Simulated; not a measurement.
# F6Rb2Ca2, r2SCAN: a self-consistent calculation at fixed positions

Program: an electronic-structure code (development build), plane waves with its own PAW datasets. The cell is strained, with displaced atoms. It was generated, and needn't be a real material.

## Input

Lengths are in Å, energies in eV and positions fractional. Keys for the starting density, mixing and convergence are left out.

```yaml
crystal:
  lattice:
    - [8.799355, 0.005552, 0.0025]
    - [0.002776, 4.401546, 0.0011]
    - [0.00125, 0.0011, 4.397362]
  atoms:
    - { symbol: F, position: [0.987071, 0.477271, 0.464549] }
    - { symbol: F, position: [0.487915, 0.476243, 0.472915] }
    - { symbol: F, position: [0.26683, 0.004148, 0.51248] }
    - { symbol: F, position: [0.775581, 0.100811, 0.452446] }
    - { symbol: F, position: [0.218158, 0.55935, 0.9798] }
    - { symbol: F, position: [0.774261, 0.49242, 0.940552] }
    - { symbol: Rb, position: [0.979593, 0.980801, 0.025301] }
    - { symbol: Rb, position: [0.509019, 0.97642, 0.953039] }
    - { symbol: Ca, position: [0.250967, 0.570739, 0.554375] }
    - { symbol: Ca, position: [0.763505, 0.50827, 0.47385] }
kpoints:
  mp_grid: { grid: [2, 4, 4], shift: [0.5, 0.5, 0.5] }
magnetization:
  spin_polarized: false
scf:
  occupations: { method: fermi_dirac, width: 0.1293 }
  lower_state_search: "off"
hamiltonian:
  pseudopotentials: { kind: paw }
  xc: r2scan
basis:
  ecutwfc: 500
```

## Result

- Free energy: -15074.5465 eV per cell, -1507.4546 eV per atom (its zero depends on the PAW datasets)
- Energy extrapolated to zero smearing: -15074.5465 eV per cell
- Valence electrons: 80
- k-points at the start of the run: 16
- Spin: not polarised

Electrons near each atom are the smooth valence density's integral over a sphere (radii in Å: F 0.96, Rb 1.40, Ca 1.40). The spheres may overlap, only waves up to 11 Å⁻¹ are summed, and the values aren't ionic charges.

| Atom | Electrons |
|---|---|
| F 1 | 6.78 |
| F 2 | 6.74 |
| F 3 | 6.78 |
| F 4 | 6.84 |
| F 5 | 6.79 |
| F 6 | 6.77 |
| Rb 7 | 7.48 |
| Rb 8 | 7.45 |
| Ca 9 | 9.19 |
| Ca 10 | 9.44 |

Long-wave Fourier components of the smooth valence density, as the integral over the cell of the density times exp(-iG·r), in electrons:

| h k l | d, Å | Re | Im |
|---|---|---|---|
| 1 0 0 | 8.799 | 3.52 | 1.45 |
| 0 1 0 | 4.402 | -15.5 | 1.27 |
| 2 0 0 | 4.400 | -14.4 | 7.00 |
| 0 0 1 | 4.397 | -15.2 | 1.27 |
| 1 1 0 | 3.938 | 5.96 | -1.65 |
| 1 -1 0 | 3.934 | -11.0 | -1.13 |
| 1 0 1 | 3.934 | 5.82 | -2.06 |
| 1 0 -1 | 3.933 | -2.71 | 3.41 |
| 2 1 0 | 3.114 | 10.9 | -0.82 |
| 0 1 1 | 3.112 | 7.28 | 3.57 |
| 2 0 1 | 3.111 | 9.91 | -9.81 |
| 0 1 -1 | 3.110 | 12.0 | 6.95 |
| 2 -1 0 | 3.110 | 6.74 | 2.45 |
| 2 0 -1 | 3.109 | 8.07 | -1.59 |

This state isn't known to be the ground state.
